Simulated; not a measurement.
# Cs2Lu2Cd2Te6, PBE: a self-consistent calculation at fixed positions

Program: an electronic-structure code (development build), plane waves with its own PAW datasets. The cell is strained, with displaced atoms. It was generated, and needn't be a real material.

## Input

Lengths are in Å, energies in eV and positions fractional. Keys for the starting density, mixing and convergence are left out.

```yaml
crystal:
  lattice:
    - [4.249333, 0.05384, 0.044245]
    - [2.02265, -8.327943, 0.157556]
    - [-0.116209, 0.18773, -11.800737]
  atoms:
    - { symbol: Cs, position: [0.796865, 0.515976, 0.244594] }
    - { symbol: Cs, position: [0.226952, 0.518085, 0.770512] }
    - { symbol: Lu, position: [0.008711, 0.990337, 0.499133] }
    - { symbol: Lu, position: [0.022446, 0.001983, 0.978952] }
    - { symbol: Cd, position: [0.478494, 0.070893, 0.25534] }
    - { symbol: Cd, position: [0.513908, 0.93367, 0.741211] }
    - { symbol: Te, position: [0.393665, 0.229188, 0.441563] }
    - { symbol: Te, position: [0.597233, 0.743186, 0.957865] }
    - { symbol: Te, position: [0.650539, 0.746537, 0.534997] }
    - { symbol: Te, position: [0.402259, 0.255573, 0.039681] }
    - { symbol: Te, position: [0.092536, 0.855084, 0.212805] }
    - { symbol: Te, position: [0.898361, 0.140346, 0.753251] }
kpoints:
  mp_grid: { grid: [4, 2, 2], shift: [0.5, 0.5, 0.5] }
magnetization:
  spin_polarized: false
scf:
  occupations: { method: fermi_dirac }
  lower_state_search: "off"
hamiltonian:
  pseudopotentials: { kind: paw }
  xc: pbe
basis:
  ecutwfc: 420
```

## Result

- Free energy: -99206.2484 eV per cell, -8267.1874 eV per atom (its zero depends on the PAW datasets)
- Energy extrapolated to zero smearing: -99206.2483 eV per cell
- Valence electrons: 204
- k-points at the start of the run: 8
- Spin: not polarised

Electrons near each atom are the smooth valence density's integral over a sphere (radii in Å: Cs 1.40, Lu 1.40, Cd 1.40, Te 1.40). The spheres may overlap, only waves up to 11 Å⁻¹ are summed, and the values aren't ionic charges.

| Atom | Electrons |
|---|---|
| Cs 1 | 6.70 |
| Cs 2 | 6.71 |
| Lu 3 | 22.76 |
| Lu 4 | 22.80 |
| Cd 5 | 18.84 |
| Cd 6 | 18.79 |
| Te 7 | 14.27 |
| Te 8 | 14.18 |
| Te 9 | 14.20 |
| Te 10 | 14.17 |
| Te 11 | 14.21 |
| Te 12 | 14.25 |

Long-wave Fourier components of the smooth valence density, as its integral over the cell times exp(-iG·r), in electrons:

| h k l | d, Å | Re | Im |
|---|---|---|---|
| 0 0 1 | 11.794 | 3.73 | 1.40 |
| 0 1 0 | 8.350 | 84.8 | 2.65 |
| 0 1 -1 | 6.922 | 5.78 | -2.98 |
| 0 1 1 | 6.713 | -11.8 | 2.77 |
| 0 0 2 | 5.897 | 16.1 | 4.57 |
| 0 1 -2 | 4.892 | -0.67 | 1.06 |
| 0 1 2 | 4.745 | 14.0 | 4.97 |
| 0 2 0 | 4.175 | 17.6 | -4.65 |
| 1 0 0 | 4.142 | -6.21 | -2.04 |
| 1 1 0 | 4.092 | -0.77 | -0.80 |
| 0 2 -1 | 3.976 | 0.16 | -2.75 |
| 0 0 3 | 3.931 | -5.48 | 2.28 |
| 1 0 -1 | 3.923 | 15.6 | -9.16 |
| 1 1 -1 | 3.900 | -8.96 | -8.04 |

This state isn't known to be the ground state.
